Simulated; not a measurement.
# Pt5Ce, PBE: a self-consistent calculation at fixed positions

Program: an electronic-structure code (development build), plane waves with its own PAW datasets. The cell is strained, with displaced atoms. It was generated, and needn't be a real material.

## Input

Lengths are in Å, energies in eV and positions fractional. Keys for the starting density, mixing and convergence are left out.

```yaml
crystal:
  lattice:
    - [5.272701, -0.000463, -0.072323]
    - [-2.636751, 4.54703, -0.0033]
    - [-0.059031, -0.037192, 4.386483]
  atoms:
    - { symbol: Pt, position: [0.500716, 0.000949, 0.507933] }
    - { symbol: Pt, position: [0.487235, 0.492919, 0.492331] }
    - { symbol: Pt, position: [0.006228, 0.514058, 0.494202] }
    - { symbol: Ce, position: [0.003925, 0.004019, 0.992551] }
    - { symbol: Pt, position: [0.320583, 0.659728, 0.992634] }
    - { symbol: Pt, position: [0.669804, 0.348494, 0.000574] }
kpoints:
  mp_grid: { grid: [4, 4, 4], shift: [0.5, 0.0, 0.0] }
magnetization:
  spin_polarized: false
scf:
  occupations: { method: gaussian, width: 0.0374 }
  lower_state_search: "off"
hamiltonian:
  pseudopotentials: { kind: paw }
  xc: pbe
basis:
  ecutwfc: 420
```

## Result

- Free energy: -69194.5411 eV per cell, -11532.4235 eV per atom (its zero depends on the PAW datasets)
- Energy extrapolated to zero smearing: -69194.5387 eV per cell
- Valence electrons: 102
- k-points at the start of the run: 32
- Spin: not polarised

Electrons near each atom are the smooth valence density's integral over a sphere (radii in Å: Pt 1.40, Ce 1.40). The spheres may overlap, only waves up to 11 Å⁻¹ are summed, and the values aren't ionic charges.

| Atom | Electrons |
|---|---|
| Pt 1 | 17.24 |
| Pt 2 | 17.27 |
| Pt 3 | 17.29 |
| Ce 4 | 9.30 |
| Pt 5 | 17.24 |
| Pt 6 | 17.20 |

Long-wave Fourier components of the smooth valence density, as its integral over the cell times exp(-iG·r), in electrons:

| h k l | d, Å | Re | Im |
|---|---|---|---|
| 1 -1 0 | 4.561 | -20.5 | -0.99 |
| 1 0 0 | 4.559 | -19.7 | -2.22 |
| 0 1 0 | 4.546 | -22.6 | 0.76 |
| 0 0 1 | 4.385 | -6.56 | 0.46 |
| 1 0 -1 | 3.212 | 5.57 | 1.30 |
| 1 -1 -1 | 3.185 | 5.86 | 0.27 |
| 0 1 -1 | 3.183 | 4.01 | -1.75 |
| 1 -1 1 | 3.138 | 4.76 | -1.19 |
| 0 1 1 | 3.129 | 2.99 | 1.25 |
| 1 0 1 | 3.111 | 6.20 | 0.46 |
| 2 -1 0 | 2.636 | 12.8 | 0.32 |
| 1 -2 0 | 2.628 | 12.5 | 2.93 |
| 1 1 0 | 2.627 | 12.6 | 2.38 |
| 2 -1 -1 | 2.287 | 26.1 | 0.80 |

This state isn't known to be the ground state.
